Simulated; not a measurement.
# N2H12B2, PBE: a self-consistent calculation at fixed positions

Program: an electronic-structure code (development build), plane waves with its own PAW datasets. The cell is strained, with displaced atoms. It was generated, and needn't be a real material.

## Input

Lengths are in Å, energies in eV and positions fractional. Keys for the starting density, mixing and convergence are left out.

```yaml
crystal:
  lattice:
    - [5.407665, -0.014437, 0.204048]
    - [-0.013077, 4.936169, 0.052319]
    - [0.188579, 0.053379, 5.221155]
  atoms:
    - { symbol: "N", position: [0.994392, 0.22901, 0.307525] }
    - { symbol: "N", position: [0.491751, 0.760544, 0.81521] }
    - { symbol: H, position: [0.990583, 0.424846, 0.325] }
    - { symbol: H, position: [0.476814, 0.575666, 0.850876] }
    - { symbol: H, position: [0.151426, 0.137128, 0.397293] }
    - { symbol: H, position: [0.356836, 0.844813, 0.881416] }
    - { symbol: H, position: [0.881906, 0.15033, 0.39074] }
    - { symbol: H, position: [0.646379, 0.850767, 0.881549] }
    - { symbol: B, position: [0.998364, 0.154897, 0.021077] }
    - { symbol: B, position: [0.499536, 0.827888, 0.504851] }
    - { symbol: H, position: [0.990527, 0.955937, 0.942476] }
    - { symbol: H, position: [0.496729, 0.035169, 0.453079] }
    - { symbol: H, position: [0.180132, 0.269693, 0.888429] }
    - { symbol: H, position: [0.307648, 0.709002, 0.391863] }
    - { symbol: H, position: [0.803608, 0.271087, 0.896088] }
    - { symbol: H, position: [0.685211, 0.724686, 0.382795] }
kpoints:
  mp_grid: { grid: [4, 4, 4], shift: [0.5, 0.0, 0.5] }
magnetization:
  spin_polarized: false
scf:
  occupations: { method: fermi_dirac }
  lower_state_search: "off"
hamiltonian:
  pseudopotentials: { kind: paw }
  xc: pbe
basis:
  ecutwfc: 420
```

## Result

- Free energy: -1270.8317 eV per cell, -79.4270 eV per atom (its zero depends on the PAW datasets)
- Energy extrapolated to zero smearing: -1270.8317 eV per cell
- Valence electrons: 28
- k-points at the start of the run: 32
- Spin: not polarised

Electrons near each atom are the smooth valence density's integral over a sphere (radii in Å: N 1.02, H 0.66, B 1.15). The spheres may overlap, only waves up to 11 Å⁻¹ are summed, and the values aren't ionic charges.

| Atom | Electrons |
|---|---|
| N 1 | 5.80 |
| N 2 | 5.77 |
| H 3 | 1.03 |
| H 4 | 1.13 |
| H 5 | 0.81 |
| H 6 | 1.23 |
| H 7 | 1.45 |
| H 8 | 0.92 |
| B 9 | 3.70 |
| B 10 | 3.58 |
| H 11 | 0.90 |
| H 12 | 0.92 |
| H 13 | 0.74 |
| H 14 | 0.69 |
| H 15 | 0.68 |
| H 16 | 0.75 |

Long-wave Fourier components of the smooth valence density, as its integral over the cell times exp(-iG·r), in electrons:

| h k l | d, Å | Re | Im |
|---|---|---|---|
| 1 0 0 | 5.397 | 0.05 | -0.16 |
| 0 0 1 | 5.210 | 0.25 | -0.26 |
| 0 1 0 | 4.935 | 4.79 | 0.22 |
| 1 0 1 | 3.894 | 1.84 | -8.40 |
| 1 -1 0 | 3.654 | 0.10 | 13.6 |
| 1 1 0 | 3.630 | 0.91 | -13.4 |
| 0 1 1 | 3.621 | -7.20 | -0.56 |
| 1 0 -1 | 3.617 | 0.83 | 8.17 |
| 0 1 -1 | 3.546 | 7.12 | -0.16 |
| 1 1 1 | 3.074 | 2.20 | -0.05 |
| 1 -1 1 | 3.041 | 2.33 | -0.15 |
| 1 -1 -1 | 2.944 | 2.01 | 0.42 |
| 1 1 -1 | 2.891 | 2.50 | 0.11 |
| 2 0 0 | 2.698 | 8.77 | 0.79 |

This state isn't known to be the ground state.
